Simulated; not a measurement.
# Pd3S8P2, PBE: a self-consistent calculation at fixed positions

Program: an electronic-structure code (development build), plane waves with its own PAW datasets. The cell is disordered. It was generated, and needn't be a real material.

## Input

Lengths are in Å, energies in eV and positions fractional. Keys for the starting density, mixing and convergence are left out.

```yaml
crystal:
  lattice:
    - [6.704263, 1.845654, 0.638399]
    - [1.306752, 6.783968, -1.224999]
    - [-0.064874, 0.385086, 7.671713]
  atoms:
    - { symbol: Pd, position: [0.463147, 0.458386, 0.05689] }
    - { symbol: Pd, position: [0.945109, 0.107855, 0.742965] }
    - { symbol: Pd, position: [0.913301, 0.571759, 0.20285] }
    - { symbol: S, position: [0.950922, 0.122909, 0.147848] }
    - { symbol: S, position: [0.635194, 0.99422, 0.119582] }
    - { symbol: S, position: [0.301719, 0.89025, 0.305327] }
    - { symbol: S, position: [0.336961, 0.990596, 0.916321] }
    - { symbol: S, position: [0.651474, 0.306432, 0.484983] }
    - { symbol: S, position: [0.003715, 0.667576, 0.578617] }
    - { symbol: P, position: [0.737654, 0.627646, 0.849939] }
    - { symbol: P, position: [0.561913, 0.899773, 0.564201] }
    - { symbol: S, position: [0.29212, 0.295208, 0.362084] }
    - { symbol: S, position: [0.285183, 0.332308, 0.733417] }
kpoints:
  mp_grid: { grid: [3, 3, 3], shift: [0.5, 0.5, 0.5] }
magnetization:
  spin_polarized: false
scf:
  occupations: { method: fermi_dirac, width: 0.0232 }
  lower_state_search: "off"
hamiltonian:
  pseudopotentials: { kind: paw }
  xc: pbe
basis:
  ecutwfc: 420
```

## Result

- Free energy: -29631.5513 eV per cell, -2279.3501 eV per atom (its zero depends on the PAW datasets)
- Energy extrapolated to zero smearing: -29631.5358 eV per cell
- Valence electrons: 112
- k-points at the start of the run: 14
- Spin: not polarised

Electrons near each atom are the smooth valence density's integral over a sphere (radii in Å: Pd 1.40, S 1.32, P 1.39). The spheres may overlap, only waves up to 11 Å⁻¹ are summed, and the values aren't ionic charges.

| Atom | Electrons |
|---|---|
| Pd 1 | 16.78 |
| Pd 2 | 16.77 |
| Pd 3 | 16.79 |
| S 4 | 4.84 |
| S 5 | 4.86 |
| S 6 | 4.85 |
| S 7 | 4.87 |
| S 8 | 4.82 |
| S 9 | 4.89 |
| P 10 | 3.76 |
| P 11 | 3.71 |
| S 12 | 4.85 |
| S 13 | 4.84 |

Long-wave Fourier components of the smooth valence density, as its integral over the cell times exp(-iG·r), in electrons:

| h k l | d, Å | Re | Im |
|---|---|---|---|
| 0 0 1 | 7.513 | 14.3 | -6.93 |
| 0 1 0 | 6.262 | -7.97 | -11.4 |
| 1 0 0 | 6.254 | 6.44 | 6.07 |
| 1 1 0 | 5.894 | 2.48 | 0.97 |
| 0 1 -1 | 5.320 | -20.5 | -21.1 |
| 1 0 1 | 5.255 | -9.00 | 7.42 |
| 1 1 -1 | 4.678 | 3.01 | -16.7 |
| 1 1 1 | 4.597 | 11.1 | 14.5 |
| 1 0 -1 | 4.456 | -10.1 | -5.88 |
| 0 1 1 | 4.423 | 0.37 | 19.8 |
| 0 0 2 | 3.756 | -13.7 | -18.0 |
| 1 -1 0 | 3.692 | 11.2 | -3.37 |
| 1 -1 1 | 3.625 | -5.86 | 12.2 |
| 0 1 -2 | 3.523 | -10.6 | -8.53 |

This state isn't known to be the ground state.
